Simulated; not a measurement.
# NiO6Ca3, a composed functional: a self-consistent calculation at fixed positions

Program: an electronic-structure code (development build), plane waves with its own PAW datasets. The cell is a known structure type with other elements put in, then strained and with its atoms displaced. It was generated, and needn't be a real material.

## Input

Lengths are in Å, energies in eV and positions fractional. Keys for the starting density, mixing and convergence are left out.

```yaml
crystal:
  lattice:
    - [0.019402, 3.958662, 3.911072]
    - [3.90882, 0.031158, 3.899316]
    - [3.960207, 3.998293, -0.020229]
  atoms:
    - { symbol: Ni, position: [0.483749, 0.52051, 0.495978] }
    - { symbol: O, position: [0.735393, 0.261692, 0.263231] }
    - { symbol: O, position: [0.267434, 0.726616, 0.266341] }
    - { symbol: O, position: [0.274918, 0.743718, 0.711902] }
    - { symbol: O, position: [0.746286, 0.253056, 0.736372] }
    - { symbol: O, position: [0.261736, 0.276072, 0.733746] }
    - { symbol: O, position: [0.736392, 0.72912, 0.256503] }
    - { symbol: Ca, position: [0.244522, 0.25445, 0.249138] }
    - { symbol: Ca, position: [0.73565, 0.761281, 0.754322] }
    - { symbol: Ca, position: [0.00642, 0.005218, 0.005785] }
kpoints:
  mp_grid: { grid: [2, 2, 2], shift: [0, 0, 0] }
magnetization:
  spin_polarized: false
scf:
  occupations: { method: fermi_dirac }
hamiltonian:
  pseudopotentials: { kind: paw }
  xc:
    exchange: pbe
    correlation: pbe
    exx: { coeff: 0.382, omega: 0.173 }
basis:
  ecutwfc: 420
```

## Result

The hybrid ran on the mesh above. Its free energy and density were then corrected to a 4×4×4 mesh, by adding the change that a PBE run showed between the two meshes.

- Free energy: -14692.9045 eV per cell, -1469.2905 eV per atom (its zero depends on the PAW datasets)
- Valence electrons: 84
- k-points at the start of the run: 8
- Spin: not polarised

Electrons near each atom are the smooth valence density's integral over a sphere (radii in Å: Ni 1.38, O 0.95, Ca 1.40). The spheres may overlap, only waves up to 11 Å⁻¹ are summed, and the values aren't ionic charges.

| Atom | Electrons |
|---|---|
| Ni 1 | 19.57 |
| O 2 | 5.62 |
| O 3 | 5.71 |
| O 4 | 5.69 |
| O 5 | 5.59 |
| O 6 | 5.67 |
| O 7 | 5.63 |
| Ca 8 | 8.24 |
| Ca 9 | 8.23 |
| Ca 10 | 9.42 |

Long-wave Fourier components of the smooth valence density, as its integral over the cell times exp(-iG·r), in electrons:

| h k l | d, Å | Re | Im |
|---|---|---|---|
| 0 0 1 | 4.585 | -11.2 | -0.80 |
| 1 1 1 | 4.554 | -11.6 | -0.92 |
| 1 0 0 | 4.525 | -11.2 | -1.86 |
| 0 1 0 | 4.506 | -10.5 | 1.67 |
| 1 0 1 | 3.962 | 18.5 | 2.04 |
| 0 1 1 | 3.924 | 18.8 | -1.08 |
| 1 1 0 | 3.915 | 18.8 | -1.26 |
| 1 1 2 | 2.814 | 20.5 | -1.07 |
| 0 1 -1 | 2.788 | 20.1 | -3.38 |
| 1 0 -1 | 2.783 | 20.4 | 2.58 |
| 2 1 1 | 2.782 | 20.2 | 1.18 |
| 1 -1 0 | 2.764 | 19.7 | 5.28 |
| 1 2 1 | 2.760 | 20.2 | -2.40 |
| 1 0 2 | 2.400 | -7.19 | -2.41 |

This state isn't known to be the ground state.
